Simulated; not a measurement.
# Si2Pt2Th, PBE: a self-consistent calculation at fixed positions

Program: an electronic-structure code (development build), plane waves with its own PAW datasets. The cell matches entry 1538199 of the Crystallography Open Database, at 0.973 times its volume per atom.

## Input

Lengths are in Å, energies in eV and positions fractional. Keys for the starting density, mixing and convergence are left out.

```yaml
crystal:
  lattice:
    - [0.0, 4.216182, 0.0]
    - [4.216182, 0.0, 0.0]
    - [2.108091, 2.108091, -4.847455]
  atoms:
    - { symbol: Si, position: [0.375, 0.375, 0.25] }
    - { symbol: Si, position: [0.625, 0.625, 0.75] }
    - { symbol: Pt, position: [0.75, 0.25, 0.5] }
    - { symbol: Pt, position: [0.25, 0.75, 0.5] }
    - { symbol: Th, position: [0.0, 0.0, 0.0] }
kpoints:
  mp_grid: { grid: [5, 5, 4], shift: [0.5, 0.5, 0.5] }
magnetization:
  spin_polarized: false
scf:
  occupations: { method: gaussian, width: 0.0153 }
  lower_state_search: "off"
hamiltonian:
  pseudopotentials: { kind: paw }
  xc: pbe
basis:
  ecutwfc: 420
```

## Result

- Free energy: -39556.2311 eV per cell, -7911.2462 eV per atom (its zero depends on the PAW datasets)
- Energy extrapolated to zero smearing: -39556.2310 eV per cell
- Valence electrons: 56
- k-points at the start of the run: 30
- Spin: not polarised

Electrons near each atom are the smooth valence density's integral over a sphere (radii in Å: Si 1.40, Pt 1.40, Th 1.40). The spheres may overlap, only waves up to 11 Å⁻¹ are summed, and the values aren't ionic charges.

| Atom | Electrons |
|---|---|
| Si 1 | 3.94 |
| Si 2 | 3.94 |
| Pt 3 | 17.35 |
| Pt 4 | 17.35 |
| Th 5 | 8.56 |

Long-wave Fourier components of the smooth valence density, as its integral over the cell times exp(-iG·r), in electrons:

| h k l | d, Å | Re | Im |
|---|---|---|---|
| 0 0 1 | 4.848 | -21.8 | 0.00 |
| 0 1 0 | 3.866 | 3.16 | 0.00 |
| 0 1 1 | 3.866 | 3.16 | 0.00 |
| 1 0 0 | 3.866 | 3.16 | 0.00 |
| 1 0 1 | 3.866 | 3.16 | 0.00 |
| 1 1 1 | 2.981 | -15.8 | 0.00 |
| 1 -1 0 | 2.981 | -15.8 | 0.00 |
| 0 1 2 | 2.565 | 3.41 | 0.00 |
| 0 1 -1 | 2.565 | 3.40 | 0.00 |
| 1 0 2 | 2.565 | 3.41 | 0.00 |
| 1 0 -1 | 2.565 | 3.40 | 0.00 |
| 1 1 0 | 2.539 | 20.7 | 0.00 |
| 1 1 2 | 2.539 | 20.7 | 0.00 |
| 1 -1 1 | 2.539 | 20.7 | 0.00 |

This state isn't known to be the ground state.
